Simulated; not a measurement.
# Br6Zr2, r2SCAN: a self-consistent calculation at fixed positions

Program: an electronic-structure code (development build), plane waves with its own PAW datasets. The cell is disordered. It was generated, and needn't be a real material.

## Input

Lengths are in Å, energies in eV and positions fractional. Keys for the starting density, mixing and convergence are left out.

```yaml
crystal:
  lattice:
    - [6.672173, 1.178753, -1.128592]
    - [0.949448, 6.108375, 1.588475]
    - [0.204304, -0.35681, 6.152557]
  atoms:
    - { symbol: Br, position: [0.338715, 0.390655, 0.980526] }
    - { symbol: Br, position: [0.439778, 0.904928, 0.186873] }
    - { symbol: Br, position: [0.064227, 0.884385, 0.890898] }
    - { symbol: Br, position: [0.643779, 0.852538, 0.7993] }
    - { symbol: Br, position: [0.233754, 0.114268, 0.53875] }
    - { symbol: Br, position: [0.710442, 0.507097, 0.535232] }
    - { symbol: Zr, position: [0.846576, 0.319758, 0.093783] }
    - { symbol: Zr, position: [0.125506, 0.662904, 0.440581] }
kpoints:
  mp_grid: { grid: [3, 3, 3], shift: [0.5, 0.0, 0.0] }
magnetization:
  spin_polarized: false
scf:
  occupations: { method: fermi_dirac }
  lower_state_search: "off"
hamiltonian:
  pseudopotentials: { kind: paw }
  xc: r2scan
basis:
  ecutwfc: 500
```

## Result

- Free energy: -25145.9087 eV per cell, -3143.2386 eV per atom (its zero depends on the PAW datasets)
- Energy extrapolated to zero smearing: -25145.7754 eV per cell
- Valence electrons: 66
- k-points at the start of the run: 14
- Spin: not polarised

Electrons near each atom are the smooth valence density's integral over a sphere (radii in Å: Br 1.40, Zr 1.40). The spheres may overlap, only waves up to 11 Å⁻¹ are summed, and the values aren't ionic charges.

| Atom | Electrons |
|---|---|
| Br 1 | 6.01 |
| Br 2 | 6.02 |
| Br 3 | 6.01 |
| Br 4 | 6.02 |
| Br 5 | 6.00 |
| Br 6 | 6.00 |
| Zr 7 | 9.47 |
| Zr 8 | 9.50 |

Long-wave Fourier components of the smooth valence density, as its integral over the cell times exp(-iG·r), in electrons:

| h k l | d, Å | Re | Im |
|---|---|---|---|
| 1 0 0 | 6.476 | 4.77 | -3.83 |
| 0 1 0 | 5.958 | -2.29 | 3.92 |
| 0 0 1 | 5.915 | 1.96 | -1.71 |
| 1 1 0 | 5.255 | 0.57 | -6.13 |
| 1 0 -1 | 4.899 | -0.77 | 7.35 |
| 0 1 1 | 4.838 | 0.14 | -3.88 |
| 1 1 1 | 4.032 | -0.42 | -3.17 |
| 1 0 1 | 3.978 | -4.03 | 4.37 |
| 1 -1 0 | 3.840 | -7.34 | -4.57 |
| 1 1 -1 | 3.833 | 6.86 | 1.46 |
| 0 1 -1 | 3.759 | 6.11 | -10.6 |
| 1 -1 -1 | 3.737 | -0.10 | -4.70 |
| 2 1 0 | 3.298 | 21.1 | 4.80 |
| 2 0 0 | 3.238 | -5.81 | -2.86 |

This state isn't known to be the ground state.
